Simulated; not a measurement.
# K4N5Cs2Fe2, PBE +U: a self-consistent calculation at fixed positions

Program: an electronic-structure code (development build), plane waves with its own PAW datasets. The cell is a crystal's, with a point defect. It was generated, and needn't be a real material.

## Input

Lengths are in Å, energies in eV and positions fractional. Keys for the starting density, mixing and convergence are left out.

```yaml
crystal:
  lattice:
    - [3.696886, 5.914495, -0.256318]
    - [3.573146, -5.837609, 0.151491]
    - [0.324492, 0.252849, -7.261656]
  atoms:
    - { symbol: K, position: [0.76935, 0.211211, 0.005614] }
    - { symbol: K, position: [0.238366, 0.793905, 0.006526] }
    - { symbol: "N", position: [0.576189, 0.860831, 0.779124] }
    - { symbol: "N", position: [0.143014, 0.418302, 0.248114] }
    - { symbol: "N", position: [0.424117, 0.133713, 0.211116] }
    - { symbol: "N", position: [0.850001, 0.556181, 0.753068] }
    - { symbol: Cs, position: [0.330514, 0.326672, 0.809906] }
    - { symbol: K, position: [0.670621, 0.657659, 0.201236] }
    - { symbol: Fe, position: [0.192024, 0.190653, 0.317149] }
    - { symbol: Fe, position: [0.803081, 0.80729, 0.686252] }
    - { symbol: "N", position: [0.003599, 0.989581, 0.504484] }
    - { symbol: K, position: [0.247653, 0.75717, 0.493002] }
    - { symbol: Cs, position: [0.751555, 0.233956, 0.507538] }
kpoints:
  mp_grid: { grid: [3, 3, 3], shift: [0.0, 0.0, 0.5] }
magnetization:
  spin_polarized: false
scf:
  occupations: { method: cold, width: 0.0312 }
  lower_state_search: "off"
hamiltonian:
  pseudopotentials: { kind: paw }
  xc: pbe
  hubbard:
    projectors: all-electron-ortho-atomic
    sites: [{ species: Fe, l: d, u_eff: 5.35 }]
basis:
  ecutwfc: 420
```

## Result

- Free energy: -28360.1722 eV per cell, -2181.5517 eV per atom (its zero depends on the PAW datasets)
- Energy extrapolated to zero smearing: -28360.1711 eV per cell
- Valence electrons: 111
- k-points at the start of the run: 14
- Spin: not polarised

Electrons near each atom are the smooth valence density's integral over a sphere (radii in Å: K 1.40, N 1.02, Cs 1.40, Fe 1.40). The spheres may overlap, only waves up to 11 Å⁻¹ are summed, and the values aren't ionic charges.

| Atom | Electrons |
|---|---|
| K 1 | 7.90 |
| K 2 | 7.90 |
| N 3 | 4.61 |
| N 4 | 4.61 |
| N 5 | 4.58 |
| N 6 | 4.53 |
| Cs 7 | 6.70 |
| K 8 | 7.80 |
| Fe 9 | 16.21 |
| Fe 10 | 16.20 |
| N 11 | 4.69 |
| K 12 | 7.87 |
| Cs 13 | 6.76 |

Eigenvalues of the Hubbard occupation matrices (for one spin):

- Fe 9 3d: 0.37 0.47 0.61 0.92 0.93
- Fe 10 3d: 0.38 0.48 0.60 0.91 0.93

Long-wave Fourier components of the smooth valence density, as its integral over the cell times exp(-iG·r), in electrons:

| h k l | d, Å | Re | Im |
|---|---|---|---|
| 0 0 1 | 7.243 | -8.94 | -1.00 |
| 1 0 0 | 6.220 | 6.78 | 0.08 |
| 0 1 0 | 6.124 | 10.4 | 0.86 |
| 1 -1 0 | 5.865 | 15.3 | -0.42 |
| 1 0 1 | 4.934 | -36.2 | 1.38 |
| 1 -1 1 | 4.719 | -12.8 | -1.18 |
| 0 1 1 | 4.707 | -30.0 | -1.01 |
| 0 1 -1 | 4.646 | 16.8 | -2.30 |
| 1 0 -1 | 4.530 | 14.8 | 1.27 |
| 1 -1 -1 | 4.412 | -11.5 | 0.69 |
| 1 1 0 | 3.629 | -12.5 | -2.96 |
| 0 0 2 | 3.622 | -14.1 | -1.50 |
| 2 -1 0 | 3.467 | 4.77 | 3.51 |
| 1 -2 0 | 3.417 | 2.64 | 0.34 |

This state isn't known to be the ground state.
